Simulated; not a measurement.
# Ni3V, PBE0: a self-consistent calculation at fixed positions

Program: an electronic-structure code (development build), plane waves with its own PAW datasets. The cell is strained, with displaced atoms. It was generated, and needn't be a real material.

## Input

Lengths are in Å, energies in eV and positions fractional. Keys for the starting density, mixing and convergence are left out.

```yaml
crystal:
  lattice:
    - [0.014495, 3.487391, -0.096653]
    - [3.445215, 0.014495, 0.045525]
    - [1.68343, 1.849508, -3.508619]
  atoms:
    - { symbol: Ni, position: [0.766511, 0.253296, 0.446989], spin: 2.0 }
    - { symbol: Ni, position: [0.229053, 0.794221, 0.487083], spin: 2.0 }
    - { symbol: Ni, position: [0.497435, 0.515922, 0.011695], spin: 2.0 }
    - { symbol: V, position: [0.016401, 0.009104, 0.028213], spin: 2.0 }
kpoints:
  mp_grid: { grid: [6, 6, 5], shift: [0, 0, 0] }
magnetization:
  spin_polarized: true
scf:
  occupations: { method: fermi_dirac }
hamiltonian:
  pseudopotentials: { kind: paw }
  xc: pbe0
basis:
  ecutwfc: 420
```

## Result

- Free energy: -20424.0824 eV per cell, -5106.0206 eV per atom (its zero depends on the PAW datasets)
- Energy extrapolated to zero smearing: -20424.0786 eV per cell
- Valence electrons: 67
- k-points at the start of the run: 92
- Spin: collinear
- Total spin moment of the cell: about 1.1 μB

Electrons near each atom are the smooth valence density's integral over a sphere (radii in Å: Ni 1.38, V 1.40). The spheres may overlap, only waves up to 11 Å⁻¹ are summed, and the values aren't ionic charges. The spin moments are the program's own, from other spheres that don't overlap.

| Atom | Electrons | Spin moment, μB |
|---|---|---|
| Ni 1 | 18.52 | 0.10 |
| Ni 2 | 18.39 | 0.19 |
| Ni 3 | 18.34 | 0.57 |
| V 4 | 12.86 | 0.32 |

Long-wave Fourier components of the smooth valence density, as the integral over the cell of the density times exp(-iG·r), in electrons:

| h k l | d, Å | Re | Im |
|---|---|---|---|
| 0 0 1 | 3.478 | -4.78 | -8.68 |
| 1 0 1 | 3.187 | -5.49 | -1.56 |
| 0 1 0 | 3.120 | -1.81 | 0.38 |
| 0 1 1 | 3.054 | -12.4 | 0.01 |
| 1 0 0 | 3.047 | -2.19 | -1.04 |
| 1 1 1 | 2.461 | -5.50 | -5.98 |
| 1 -1 0 | 2.438 | -4.29 | -2.73 |
| 1 -1 1 | 2.053 | 36.2 | 6.88 |
| 1 1 2 | 2.029 | 34.9 | 0.42 |
| 1 1 0 | 1.990 | 36.6 | -4.59 |
| 1 0 2 | 1.982 | -7.83 | -2.32 |
| 0 1 -1 | 1.948 | -4.88 | 0.96 |
| 1 -1 -1 | 1.944 | 34.4 | 1.78 |
| 0 1 2 | 1.900 | 2.34 | 2.27 |

This state isn't known to be the ground state.
